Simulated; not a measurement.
# Ru2I6, a composed functional: a self-consistent calculation at fixed positions

Program: an electronic-structure code (development build), plane waves with its own PAW datasets. The cell is a known structure type with other elements put in, at an estimated volume. It was generated, and needn't be a real material.

## Input

Lengths are in Å, energies in eV and positions fractional. Keys for the starting density, mixing and convergence are left out.

```yaml
crystal:
  lattice:
    - [7.1944706, 0.0, 0.0]
    - [-3.59723581, 6.23059502, 0.0]
    - [0.0, 0.0, 6.49748091]
  atoms:
    - { symbol: Ru, position: [0.0, 0.0, 0.0] }
    - { symbol: Ru, position: [0.0, 0.0, 0.5] }
    - { symbol: I, position: [0.3107, 0.3107, 0.25] }
    - { symbol: I, position: [0.0, 0.3107, 0.75] }
    - { symbol: I, position: [0.6893, 0.0, 0.25] }
    - { symbol: I, position: [0.6893, 0.6893, 0.75] }
    - { symbol: I, position: [0.0, 0.6893, 0.25] }
    - { symbol: I, position: [0.3107, 0.0, 0.75] }
kpoints:
  mp_grid: { grid: [3, 3, 3], shift: [0.0, 0.0, 0.0] }
magnetization:
  spin_polarized: false
scf:
  occupations: { method: fermi_dirac }
  lower_state_search: "off"
hamiltonian:
  pseudopotentials: { kind: paw }
  xc: { exchange: { rpbe: 0.1, slater: 0.9 }, correlation: lyp }
basis:
  ecutwfc: 420
```

## Result

- Free energy: -55329.9480 eV per cell, -6916.2435 eV per atom (its zero depends on the PAW datasets)
- Energy extrapolated to zero smearing: -55329.8166 eV per cell
- Valence electrons: 134
- k-points at the start of the run: 6
- Spin: not polarised

Electrons near each atom are the smooth valence density's integral over a sphere (radii in Å: Ru 1.40, I 1.40). The spheres may overlap, only waves up to 11 Å⁻¹ are summed, and the values aren't ionic charges.

| Atom | Electrons |
|---|---|
| Ru 1 | 14.91 |
| Ru 2 | 14.91 |
| I 3 | 15.02 |
| I 4 | 15.02 |
| I 5 | 15.02 |
| I 6 | 15.02 |
| I 7 | 15.02 |
| I 8 | 15.02 |

Long-wave Fourier components of the smooth valence density, as its integral over the cell times exp(-iG·r), in electrons:

| h k l | d, Å | Re | Im |
|---|---|---|---|
| 0 1 0 | 6.231 | 35.5 | 0.00 |
| 1 0 0 | 6.231 | 35.5 | 0.00 |
| 1 -1 0 | 6.231 | 35.5 | 0.00 |
| 1 1 0 | 3.597 | -11.7 | 0.00 |
| 2 -1 0 | 3.597 | -11.7 | 0.00 |
| 1 -2 0 | 3.597 | -11.7 | 0.00 |
| 0 0 2 | 3.249 | -44.1 | 0.00 |
| 1 1 1 | 3.147 | 53.2 | 0.00 |
| 1 1 -1 | 3.147 | -53.2 | 0.00 |
| 1 -2 1 | 3.147 | 53.2 | 0.00 |
| 1 -2 -1 | 3.147 | -53.2 | 0.00 |
| 2 -1 1 | 3.147 | -53.2 | 0.00 |
| 2 -1 -1 | 3.147 | 53.2 | 0.00 |
| 0 2 0 | 3.115 | 10.1 | 0.00 |

This state isn't known to be the ground state.
